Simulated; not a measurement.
# Sn3Gd, PBE: a self-consistent calculation at fixed positions

Program: an electronic-structure code (development build), plane waves with its own PAW datasets. The cell matches entry 1523859 of the Crystallography Open Database, at 1.017 times its volume per atom.

## Input

Lengths are in Å, energies in eV and positions fractional. Keys for the starting density, mixing and convergence are left out.

```yaml
crystal:
  lattice:
    - [4.696832, 0.0, 0.0]
    - [0.0, 4.696832, 0.0]
    - [0.0, 0.0, 4.696832]
  atoms:
    - { symbol: Sn, position: [0.0, 0.5, 0.5] }
    - { symbol: Sn, position: [0.5, 0.0, 0.5] }
    - { symbol: Sn, position: [0.5, 0.5, 0.0] }
    - { symbol: Gd, position: [0.0, 0.0, 0.0] }
kpoints:
  mp_grid: { grid: [4, 4, 4], shift: [0.5, 0.5, 0.5] }
magnetization:
  spin_polarized: false
scf:
  occupations: { method: fermi_dirac }
  lower_state_search: "off"
hamiltonian:
  pseudopotentials: { kind: paw }
  xc: pbe
basis:
  ecutwfc: 420
```

## Result

- Free energy: -27400.1563 eV per cell, -6850.0391 eV per atom (its zero depends on the PAW datasets)
- Energy extrapolated to zero smearing: -27399.7507 eV per cell
- Valence electrons: 60
- k-points at the start of the run: 4
- Spin: not polarised

Electrons near each atom are the smooth valence density's integral over a sphere (radii in Å: Sn 1.40, Gd 1.40). The spheres may overlap, only waves up to 11 Å⁻¹ are summed, and the values aren't ionic charges.

| Atom | Electrons |
|---|---|
| Sn 1 | 12.22 |
| Sn 2 | 12.22 |
| Sn 3 | 12.22 |
| Gd 4 | 15.89 |

Long-wave Fourier components of the smooth valence density, as its integral over the cell times exp(-iG·r), in electrons:

| h k l | d, Å | Re | Im |
|---|---|---|---|
| 0 0 1 | 4.697 | 3.12 | 0.00 |
| 0 1 0 | 4.697 | 3.12 | 0.00 |
| 1 0 0 | 4.697 | 3.12 | 0.00 |
| 0 1 1 | 3.321 | 2.51 | 0.00 |
| 0 1 -1 | 3.321 | 2.51 | 0.00 |
| 1 0 1 | 3.321 | 2.51 | 0.00 |
| 1 0 -1 | 3.321 | 2.51 | 0.00 |
| 1 1 0 | 3.321 | 2.51 | 0.00 |
| 1 -1 0 | 3.321 | 2.51 | 0.00 |
| 1 1 1 | 2.712 | 31.8 | 0.00 |
| 1 1 -1 | 2.712 | 31.8 | 0.00 |
| 1 -1 1 | 2.712 | 31.8 | 0.00 |
| 1 -1 -1 | 2.712 | 31.8 | 0.00 |
| 0 0 2 | 2.348 | 27.3 | 0.00 |

This state isn't known to be the ground state.
